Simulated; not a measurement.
# Pt3Cr, PBE: a self-consistent calculation at fixed positions

Program: an electronic-structure code (development build), plane waves with its own PAW datasets. The cell is strained, with displaced atoms. It was generated, and needn't be a real material.

## Input

Lengths are in Å, energies in eV and positions fractional. Keys for the starting density, mixing and convergence are left out.

```yaml
crystal:
  lattice:
    - [3.972462, 0.041937, -0.08036]
    - [0.041937, 3.768469, -0.040094]
    - [-0.08036, -0.040094, 3.992089]
  atoms:
    - { symbol: Pt, position: [0.996376, 0.492468, 0.507677] }
    - { symbol: Pt, position: [0.505399, 0.016543, 0.483137] }
    - { symbol: Pt, position: [0.514426, 0.447886, 0.010479] }
    - { symbol: Cr, position: [0.00273, 0.970193, 0.956081] }
kpoints:
  mp_grid: { grid: [5, 5, 5], shift: [0.5, 0.0, 0.0] }
magnetization:
  spin_polarized: false
scf:
  occupations: { method: fermi_dirac }
  lower_state_search: "off"
hamiltonian:
  pseudopotentials: { kind: paw }
  xc: pbe
basis:
  ecutwfc: 420
```

## Result

- Free energy: -40946.6331 eV per cell, -10236.6583 eV per atom (its zero depends on the PAW datasets)
- Energy extrapolated to zero smearing: -40946.5022 eV per cell
- Valence electrons: 68
- k-points at the start of the run: 63
- Spin: not polarised

Electrons near each atom are the smooth valence density's integral over a sphere (radii in Å: Pt 1.40, Cr 1.40). The spheres may overlap, only waves up to 11 Å⁻¹ are summed, and the values aren't ionic charges.

| Atom | Electrons |
|---|---|
| Pt 1 | 17.13 |
| Pt 2 | 17.18 |
| Pt 3 | 17.15 |
| Cr 4 | 13.40 |

Long-wave Fourier components of the smooth valence density, as the integral over the cell of the density times exp(-iG·r), in electrons:

| h k l | d, Å | Re | Im |
|---|---|---|---|
| 0 0 1 | 3.989 | -2.76 | 1.35 |
| 1 0 0 | 3.969 | -2.35 | 1.78 |
| 0 1 0 | 3.767 | -1.81 | -4.11 |
| 1 0 -1 | 2.872 | -1.78 | -4.57 |
| 0 1 -1 | 2.767 | -0.27 | -1.60 |
| 1 1 0 | 2.762 | -1.46 | 4.52 |
| 1 0 1 | 2.759 | -1.38 | 4.81 |
| 0 1 1 | 2.712 | -1.69 | 1.31 |
| 1 -1 0 | 2.704 | -2.09 | -6.16 |
| 1 1 -1 | 2.317 | 30.9 | 0.59 |
| 1 -1 -1 | 2.252 | 29.1 | -6.16 |
| 1 1 1 | 2.227 | 29.1 | 4.36 |
| 1 -1 1 | 2.225 | 28.9 | -2.22 |
| 0 0 2 | 1.994 | 24.3 | 3.33 |

This state isn't known to be the ground state. Spin polarisation was switched off, and a magnetic state may lie much lower.
